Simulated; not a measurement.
# NaTmS2, a composed functional +U: a self-consistent calculation at fixed positions

Program: an electronic-structure code (development build), plane waves with its own PAW datasets. The cell is a known structure type with other elements put in, at an estimated volume. It was generated, and needn't be a real material.

## Input

Lengths are in Å, energies in eV and positions fractional. Keys for the starting density, mixing and convergence are left out.

```yaml
crystal:
  lattice:
    - [1.955101, 3.386332, 0.0]
    - [-1.955101, 3.386332, 0.0]
    - [-1.955101, 1.128774, 6.45498]
  atoms:
    - { symbol: Na, position: [0.0, 0.0, 0.0] }
    - { symbol: Tm, position: [0.5, 0.0, 0.5] }
    - { symbol: S, position: [0.24332, 0.51336, 0.72996] }
    - { symbol: S, position: [0.75668, 0.48664, 0.27004] }
kpoints:
  mp_grid: { grid: [5, 6, 3], shift: [0.0, 0.0, 0.0] }
magnetization:
  spin_polarized: false
scf:
  occupations: { method: fermi_dirac }
hamiltonian:
  pseudopotentials: { kind: paw }
  xc: { exchange: { slater: 0.27, b88: 0.73 }, correlation: vwn5 }
  hubbard:
    projectors: all-electron-ortho-atomic
    sites: [{ species: Tm, l: f, u: 8.06, j: 0.81 }]
basis:
  ecutwfc: 420
```

## Result

- Free energy: -16244.7948 eV per cell, -4061.1987 eV per atom (its zero depends on the PAW datasets)
- Energy extrapolated to zero smearing: -16244.7671 eV per cell
- Valence electrons: 44
- k-points at the start of the run: 46
- Spin: not polarised

Electrons near each atom are the smooth valence density's integral over a sphere (radii in Å: Na 1.40, Tm 1.40, S 1.32). The spheres may overlap, only waves up to 11 Å⁻¹ are summed, and the values aren't ionic charges.

| Atom | Electrons |
|---|---|
| Na 1 | 8.28 |
| Tm 2 | 20.84 |
| S 3 | 5.44 |
| S 4 | 5.44 |

Eigenvalues of the Hubbard occupation matrices (for one spin):

- Tm 2 4f: 0.17 1.00 1.00 1.00 1.00 1.00 1.00

Long-wave Fourier components of the smooth valence density, as its integral over the cell times exp(-iG·r), in electrons:

| h k l | d, Å | Re | Im |
|---|---|---|---|
| 0 0 1 | 6.455 | -13.8 | 0.00 |
| 0 1 1 | 3.336 | -9.38 | 0.00 |
| 1 1 0 | 3.336 | -9.38 | 0.00 |
| 1 0 0 | 3.336 | -9.38 | 0.00 |
| 0 0 2 | 3.228 | 17.3 | 0.00 |
| 0 1 0 | 3.196 | 17.1 | 0.00 |
| 1 1 1 | 3.196 | 17.1 | 0.00 |
| 1 0 -1 | 3.196 | 17.1 | 0.00 |
| 0 1 2 | 2.775 | 26.1 | 0.00 |
| 1 0 1 | 2.775 | 26.1 | 0.00 |
| 1 1 -1 | 2.775 | 26.1 | 0.00 |
| 0 1 -1 | 2.549 | -7.12 | 0.00 |
| 1 0 -2 | 2.549 | -7.12 | 0.00 |
| 1 1 2 | 2.549 | -7.12 | 0.00 |

This state isn't known to be the ground state.
